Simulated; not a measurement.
# Pt2LaAl3Ag3SI, a composed functional: a self-consistent calculation at fixed positions

Program: an electronic-structure code (development build), plane waves with its own PAW datasets. The cell is a stack of two films. It was generated, and needn't be a real material.

## Input

Lengths are in Å, energies in eV and positions fractional. Keys for the starting density, mixing and convergence are left out.

```yaml
crystal:
  lattice:
    - [4.491936, -0.001855, 0.002565]
    - [0.002117, -5.052265, 1.5e-05]
    - [0.005587, -2.9e-05, 9.83039]
  atoms:
    - { symbol: Pt, position: [0.814774, 0.51678, 0.391385] }
    - { symbol: Pt, position: [0.806961, 0.008151, 0.246063] }
    - { symbol: La, position: [0.804381, 0.543108, 0.095243] }
    - { symbol: Al, position: [0.312449, 0.01382, 0.080731] }
    - { symbol: Al, position: [0.323756, 0.280665, 0.319968] }
    - { symbol: Al, position: [0.313843, 0.780421, 0.320522] }
    - { symbol: Ag, position: [0.985255, 0.716934, 0.853923] }
    - { symbol: Ag, position: [0.979872, 0.225406, 0.598343] }
    - { symbol: Ag, position: [0.47878, 0.700919, 0.617159] }
    - { symbol: S, position: [0.966598, 0.682688, 0.62143] }
    - { symbol: I, position: [0.491417, 0.225245, 0.86117] }
kpoints:
  mp_grid: { grid: [4, 4, 2], shift: [0.5, 0.0, 0.5] }
magnetization:
  spin_polarized: false
scf:
  occupations: { method: fermi_dirac }
  lower_state_search: "off"
hamiltonian:
  pseudopotentials: { kind: paw }
  xc: { exchange: { slater: 0.26, pbe: 0.74 }, correlation: lda }
basis:
  ecutwfc: 420
```

## Result

- Free energy: -64122.3009 eV per cell, -5829.3001 eV per atom (its zero depends on the PAW datasets)
- Energy extrapolated to zero smearing: -64122.2474 eV per cell
- Valence electrons: 136
- k-points at the start of the run: 16
- Spin: not polarised

Electrons near each atom are the smooth valence density's integral over a sphere (radii in Å: Pt 1.40, La 1.40, Al 1.40, Ag 1.40, S 1.32, I 1.40). The spheres may overlap, only waves up to 11 Å⁻¹ are summed, and the values aren't ionic charges.

| Atom | Electrons |
|---|---|
| Pt 1 | 17.19 |
| Pt 2 | 17.17 |
| La 3 | 8.45 |
| Al 4 | 2.21 |
| Al 5 | 2.32 |
| Al 6 | 2.36 |
| Ag 7 | 18.25 |
| Ag 8 | 18.13 |
| Ag 9 | 18.34 |
| S 10 | 5.90 |
| I 11 | 15.22 |

Long-wave Fourier components of the smooth valence density, as its integral over the cell times exp(-iG·r), in electrons:

| h k l | d, Å | Re | Im |
|---|---|---|---|
| 0 0 1 | 9.830 | -15.6 | 13.8 |
| 0 1 0 | 5.052 | -10.8 | 8.44 |
| 0 0 2 | 4.915 | -9.94 | 1.52 |
| 0 1 1 | 4.494 | 4.71 | -6.24 |
| 0 1 -1 | 4.494 | 14.1 | 6.37 |
| 1 0 0 | 4.492 | 17.7 | 30.3 |
| 1 0 1 | 4.087 | 15.3 | -9.50 |
| 1 0 -1 | 4.084 | -25.5 | -0.34 |
| 0 1 2 | 3.523 | -14.4 | -9.73 |
| 0 1 -2 | 3.523 | -16.6 | 3.05 |
| 1 1 0 | 3.358 | -2.70 | -2.97 |
| 1 -1 0 | 3.356 | -1.15 | -6.21 |
| 1 0 2 | 3.318 | -6.41 | -4.05 |
| 1 0 -2 | 3.314 | 4.95 | -9.06 |

This state isn't known to be the ground state.
